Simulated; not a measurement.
# F5CrCs2, PBE +U: a self-consistent calculation at fixed positions

Program: an electronic-structure code (development build), plane waves with its own PAW datasets. The cell is a crystal's, with a point defect. It was generated, and needn't be a real material. It carries a charge of +1 e.

## Input

Lengths are in Å, energies in eV and positions fractional. Keys for the starting density, mixing and convergence are left out.

```yaml
crystal:
  lattice:
    - [-0.127528, 4.213558, 4.511165]
    - [4.132713, -0.036576, 4.420213]
    - [4.383023, 4.372916, -0.286886]
  atoms:
    - { symbol: F, position: [0.788418, 0.177587, 0.203318] }
    - { symbol: F, position: [0.19888, 0.756903, 0.229673] }
    - { symbol: F, position: [0.210929, 0.751383, 0.83905] }
    - { symbol: F, position: [0.796748, 0.172544, 0.81955] }
    - { symbol: F, position: [0.185189, 0.199447, 0.81524] }
    - { symbol: Cr, position: [0.033488, 0.976345, 0.029347] }
    - { symbol: Cs, position: [0.243231, 0.224511, 0.256756] }
    - { symbol: Cs, position: [0.761438, 0.788305, 0.749988] }
kpoints:
  mp_grid: { grid: [4, 4, 4], shift: [0.5, 0.5, 0.5] }
magnetization:
  spin_polarized: true
scf:
  occupations: { method: fermi_dirac }
hamiltonian:
  pseudopotentials: { kind: paw }
  xc: pbe
  hubbard:
    projectors: all-electron-ortho-atomic
    sites: [{ species: Cr, l: d, u_eff: 5.59 }]
total_charge: 1
basis:
  ecutwfc: 420
```

## Result

- Free energy: -18766.9777 eV per cell, -2345.8722 eV per atom (its zero depends on the PAW datasets)
- Energy extrapolated to zero smearing: -18766.9777 eV per cell
- Valence electrons: 66
- k-points at the start of the run: 32
- Spin: collinear
- Total spin moment of the cell: about 2.0 μB

Electrons near each atom are the smooth valence density's integral over a sphere (radii in Å: F 0.96, Cr 1.40, Cs 1.40). The spheres may overlap, only waves up to 11 Å⁻¹ are summed, and the values aren't ionic charges. The spin moments are the program's own, from other spheres that don't overlap.

| Atom | Electrons | Spin moment, μB |
|---|---|---|
| F 1 | 6.78 | 0.00 |
| F 2 | 6.83 | 0.00 |
| F 3 | 6.72 | -0.01 |
| F 4 | 6.69 | -0.01 |
| F 5 | 6.72 | 0.02 |
| Cr 6 | 16.20 | 1.43 |
| Cs 7 | 6.67 | 0.00 |
| Cs 8 | 6.68 | 0.00 |

Eigenvalues of the Hubbard occupation matrices (spin up; spin down):

- Cr 6 3d: 0.28 0.30 0.38 0.97 0.97; 0.14 0.16 0.20 0.24 0.31

Long-wave Fourier components of the smooth valence density, as the integral over the cell of the density times exp(-iG·r), in electrons:

| h k l | d, Å | Re | Im |
|---|---|---|---|
| 0 0 1 | 5.352 | 22.8 | 2.92 |
| 1 0 0 | 5.101 | 21.5 | -8.32 |
| 0 1 0 | 4.967 | 21.8 | -3.33 |
| 1 1 1 | 4.922 | 19.6 | -7.83 |
| 1 1 0 | 4.593 | 20.8 | 1.43 |
| 0 1 1 | 4.309 | 9.68 | -0.41 |
| 1 0 1 | 4.307 | 7.97 | -3.92 |
| 1 0 -1 | 3.283 | 15.2 | -3.73 |
| 0 1 -1 | 3.210 | 12.9 | -0.53 |
| 1 1 2 | 3.086 | 3.54 | -3.94 |
| 2 1 1 | 3.078 | 12.1 | -8.12 |
| 1 2 1 | 3.019 | 12.3 | -4.26 |
| 1 -1 0 | 3.008 | 1.40 | 1.51 |
| 1 1 -1 | 2.847 | 12.0 | 5.82 |

This state isn't known to be the ground state.
